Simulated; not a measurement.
# Ho4SbRe4Ni2, PBE: a self-consistent calculation at fixed positions

Program: an electronic-structure code (development build), plane waves with its own PAW datasets. The cell is a known structure type with other elements put in, at an estimated volume. It was generated, and needn't be a real material.

## Input

Lengths are in Å, energies in eV and positions fractional. Keys for the starting density, mixing and convergence are left out.

```yaml
crystal:
  lattice:
    - [0.0, 4.169377, 0.0]
    - [7.612151, -2.084688, 0.0]
    - [2.209064, 0.0, -6.564107]
  atoms:
    - { symbol: Ho, position: [0.40864, 0.81728, 0.38996] }
    - { symbol: Ho, position: [0.59136, 0.18272, 0.61004] }
    - { symbol: Ho, position: [0.34464, 0.68928, 0.93711] }
    - { symbol: Ho, position: [0.65536, 0.31072, 0.06289] }
    - { symbol: Sb, position: [0.0, 0.0, 0.0] }
    - { symbol: Re, position: [0.20256, 0.40512, 0.7317] }
    - { symbol: Re, position: [0.79744, 0.59488, 0.2683] }
    - { symbol: Re, position: [0.06447, 0.12894, 0.338] }
    - { symbol: Re, position: [0.93553, 0.87106, 0.662] }
    - { symbol: Ni, position: [0.21701, 0.43402, 0.3573] }
    - { symbol: Ni, position: [0.78299, 0.56598, 0.6427] }
kpoints:
  mp_grid: { grid: [5, 3, 3], shift: [0.0, 0.0, 0.5] }
magnetization:
  spin_polarized: false
scf:
  occupations: { method: fermi_dirac, width: 0.0712 }
  lower_state_search: "off"
hamiltonian:
  pseudopotentials: { kind: paw }
  xc: pbe
basis:
  ecutwfc: 420
```

## Result

- Free energy: -106901.7823 eV per cell, -9718.3438 eV per atom (its zero depends on the PAW datasets)
- Energy extrapolated to zero smearing: -106901.0501 eV per cell
- Valence electrons: 195
- k-points at the start of the run: 23
- Spin: not polarised

Electrons near each atom are the smooth valence density's integral over a sphere (radii in Å: Ho 1.40, Sb 1.40, Re 1.40, Ni 1.38). The spheres may overlap, only waves up to 11 Å⁻¹ are summed, and the values aren't ionic charges.

| Atom | Electrons |
|---|---|
| Ho 1 | 19.15 |
| Ho 2 | 19.15 |
| Ho 3 | 19.16 |
| Ho 4 | 19.16 |
| Sb 5 | 13.21 |
| Re 6 | 13.68 |
| Re 7 | 13.68 |
| Re 8 | 13.84 |
| Re 9 | 13.84 |
| Ni 10 | 18.16 |
| Ni 11 | 18.16 |

Long-wave Fourier components of the smooth valence density, as its integral over the cell times exp(-iG·r), in electrons:

| h k l | d, Å | Re | Im |
|---|---|---|---|
| 0 1 0 | 7.215 | -20.0 | 0.00 |
| 0 0 1 | 6.564 | -19.0 | 0.00 |
| 0 1 1 | 5.877 | -3.05 | 0.00 |
| 0 1 -1 | 4.230 | 4.91 | 0.00 |
| 1 0 0 | 4.005 | -2.16 | 0.00 |
| 1 -1 0 | 4.005 | -2.16 | 0.00 |
| 0 2 1 | 3.698 | -2.72 | 0.00 |
| 0 2 0 | 3.607 | -5.85 | 0.00 |
| 1 0 1 | 3.562 | -11.0 | 0.00 |
| 1 -1 -1 | 3.562 | -11.0 | 0.00 |
| 0 1 2 | 3.428 | -5.33 | 0.00 |
| 1 -1 1 | 3.292 | 11.7 | 0.00 |
| 1 0 -1 | 3.292 | 11.7 | 0.00 |
| 0 0 2 | 3.282 | 3.35 | 0.00 |

This state isn't known to be the ground state.
